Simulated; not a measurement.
# Si8Ag8Gd4, a composed functional: a self-consistent calculation at fixed positions

Program: an electronic-structure code (development build), plane waves with its own PAW datasets. The cell is disordered. It was generated, and needn't be a real material.

## Input

Lengths are in Å, energies in eV and positions fractional. Keys for the starting density, mixing and convergence are left out.

```yaml
crystal:
  lattice:
    - [6.955745, 0.190616, -1.130207]
    - [0.596258, 7.09459, 1.742454]
    - [1.575053, 0.326713, 7.561585]
  atoms:
    - { symbol: Si, position: [0.599511, 0.589879, 0.125195] }
    - { symbol: Si, position: [0.050172, 0.817895, 0.864911] }
    - { symbol: Si, position: [0.634106, 0.701009, 0.368656] }
    - { symbol: Si, position: [0.578515, 0.335135, 0.918524] }
    - { symbol: Si, position: [0.834222, 0.588719, 0.901782] }
    - { symbol: Si, position: [0.748486, 0.049515, 0.957673] }
    - { symbol: Si, position: [0.899185, 0.643125, 0.207706] }
    - { symbol: Si, position: [0.705824, 0.529302, 0.657943] }
    - { symbol: Ag, position: [0.125137, 0.357382, 0.29138] }
    - { symbol: Ag, position: [0.282987, 0.710844, 0.223924] }
    - { symbol: Ag, position: [0.194711, 0.564066, 0.61021] }
    - { symbol: Ag, position: [0.789196, 0.27984, 0.181879] }
    - { symbol: Ag, position: [0.750475, 0.151739, 0.619602] }
    - { symbol: Ag, position: [0.134205, 0.113064, 0.624242] }
    - { symbol: Ag, position: [0.27244, 0.510672, 0.959119] }
    - { symbol: Ag, position: [0.471674, 0.399147, 0.446968] }
    - { symbol: Gd, position: [0.943336, 0.898669, 0.412151] }
    - { symbol: Gd, position: [0.124094, 0.117724, 0.008927] }
    - { symbol: Gd, position: [0.444308, 0.055391, 0.320787] }
    - { symbol: Gd, position: [0.46286, 0.881457, 0.828386] }
kpoints:
  mp_grid: { grid: [3, 3, 3], shift: [0.0, 0.0, 0.0] }
magnetization:
  spin_polarized: false
scf:
  occupations: { method: fermi_dirac }
  lower_state_search: "off"
hamiltonian:
  pseudopotentials: { kind: paw }
  xc: { exchange: { b88: 0.78, rpw86: 0.22 }, correlation: pbe }
basis:
  ecutwfc: 420
```

## Result

- Free energy: -103488.5840 eV per cell, -5174.4292 eV per atom (its zero depends on the PAW datasets)
- Energy extrapolated to zero smearing: -103486.9172 eV per cell
- Valence electrons: 256
- k-points at the start of the run: 14
- Spin: not polarised

Electrons near each atom are the smooth valence density's integral over a sphere (radii in Å: Si 1.40, Ag 1.40, Gd 1.40). The spheres may overlap, only waves up to 11 Å⁻¹ are summed, and the values aren't ionic charges.

| Atom | Electrons |
|---|---|
| Si 1 | 3.92 |
| Si 2 | 3.47 |
| Si 3 | 3.89 |
| Si 4 | 3.61 |
| Si 5 | 3.69 |
| Si 6 | 3.47 |
| Si 7 | 3.62 |
| Si 8 | 3.56 |
| Ag 9 | 18.28 |
| Ag 10 | 18.28 |
| Ag 11 | 18.02 |
| Ag 12 | 18.37 |
| Ag 13 | 18.19 |
| Ag 14 | 18.24 |
| Ag 15 | 18.29 |
| Ag 16 | 18.29 |
| Gd 17 | 15.96 |
| Gd 18 | 16.00 |
| Gd 19 | 15.92 |
| Gd 20 | 15.97 |

Long-wave Fourier components of the smooth valence density, as its integral over the cell times exp(-iG·r), in electrons:

| h k l | d, Å | Re | Im |
|---|---|---|---|
| 0 0 1 | 7.396 | -19.9 | -24.1 |
| 1 0 0 | 7.031 | 5.60 | -44.1 |
| 0 1 0 | 7.003 | -0.02 | -29.0 |
| 0 1 1 | 6.024 | -15.3 | 25.5 |
| 1 0 1 | 5.165 | -3.40 | -9.46 |
| 1 1 0 | 5.111 | 29.9 | 12.8 |
| 1 0 -1 | 5.029 | -0.08 | -5.88 |
| 1 -1 0 | 4.824 | -11.1 | 36.4 |
| 1 1 1 | 4.745 | -5.12 | -31.4 |
| 0 1 -1 | 4.482 | 1.71 | -2.31 |
| 1 -1 -1 | 4.421 | -6.42 | 4.69 |
| 1 1 -1 | 3.815 | -6.08 | -26.4 |
| 0 1 2 | 3.745 | -30.6 | -4.22 |
| 1 -1 1 | 3.744 | -20.6 | 17.4 |

This state isn't known to be the ground state.
